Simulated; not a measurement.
# PtSr, r2SCAN: a self-consistent calculation at fixed positions

Program: an electronic-structure code (development build), plane waves with its own PAW datasets. The system is an isolated atom, molecule or cluster in a periodic box.

## Input

Lengths are in Å, energies in eV and positions fractional. Keys for the starting density, mixing and convergence are left out.

```yaml
crystal:
  lattice:
    - [13.607524, 0.0, 0.0]
    - [0.0, 13.989972, 0.0]
    - [0.0, 0.0, 13.31179]
  atoms:
    - { symbol: Pt, position: [0.526538, 0.373866, 0.329978] }
    - { symbol: Sr, position: [0.766238, 0.517861, 0.45198] }
kpoints:
  mp_grid: { grid: [1, 1, 1], shift: [0.0, 0.0, 0.0] }
magnetization:
  spin_polarized: false
scf:
  occupations: { method: gaussian, width: 0.0531 }
  lower_state_search: "off"
hamiltonian:
  pseudopotentials: { kind: paw }
  xc: r2scan
basis:
  ecutwfc: 500
```

## Result

- Free energy: -16084.9694 eV per cell, -8042.4847 eV per atom (its zero depends on the PAW datasets)
- Energy extrapolated to zero smearing: -16084.9411 eV per cell
- Valence electrons: 28
- k-points at the start of the run: 1
- Spin: not polarised

Electrons near each atom are the smooth valence density's integral over a sphere (radii in Å: Pt 1.40, Sr 1.40). The spheres may overlap, only waves up to 11 Å⁻¹ are summed, and the values aren't ionic charges.

| Atom | Electrons |
|---|---|
| Pt 1 | 16.61 |
| Sr 2 | 7.84 |

Long-wave Fourier components of the smooth valence density, as its integral over the cell times exp(-iG·r), in electrons:

| h k l | d, Å | Re | Im |
|---|---|---|---|
| 0 1 0 | 13.990 | -21.6 | -11.8 |
| 1 0 0 | 13.607 | -16.8 | 12.0 |
| 0 0 1 | 13.312 | -17.3 | -18.4 |
| 1 1 0 | 9.754 | 12.4 | 1.77 |
| 1 -1 0 | 9.754 | 10.1 | -22.9 |
| 0 1 1 | 9.644 | 3.52 | 18.4 |
| 0 1 -1 | 9.644 | 24.6 | -8.22 |
| 1 0 1 | 9.516 | 12.6 | 5.23 |
| 1 0 -1 | 9.516 | 2.33 | -24.3 |
| 1 1 1 | 7.868 | 1.20 | -8.75 |
| 1 1 -1 | 7.868 | -11.2 | 14.5 |
| 1 -1 1 | 7.868 | -19.4 | 6.04 |
| 1 -1 -1 | 7.868 | 9.81 | 23.1 |
| 0 2 0 | 6.995 | 7.58 | 14.8 |

This state isn't known to be the ground state.
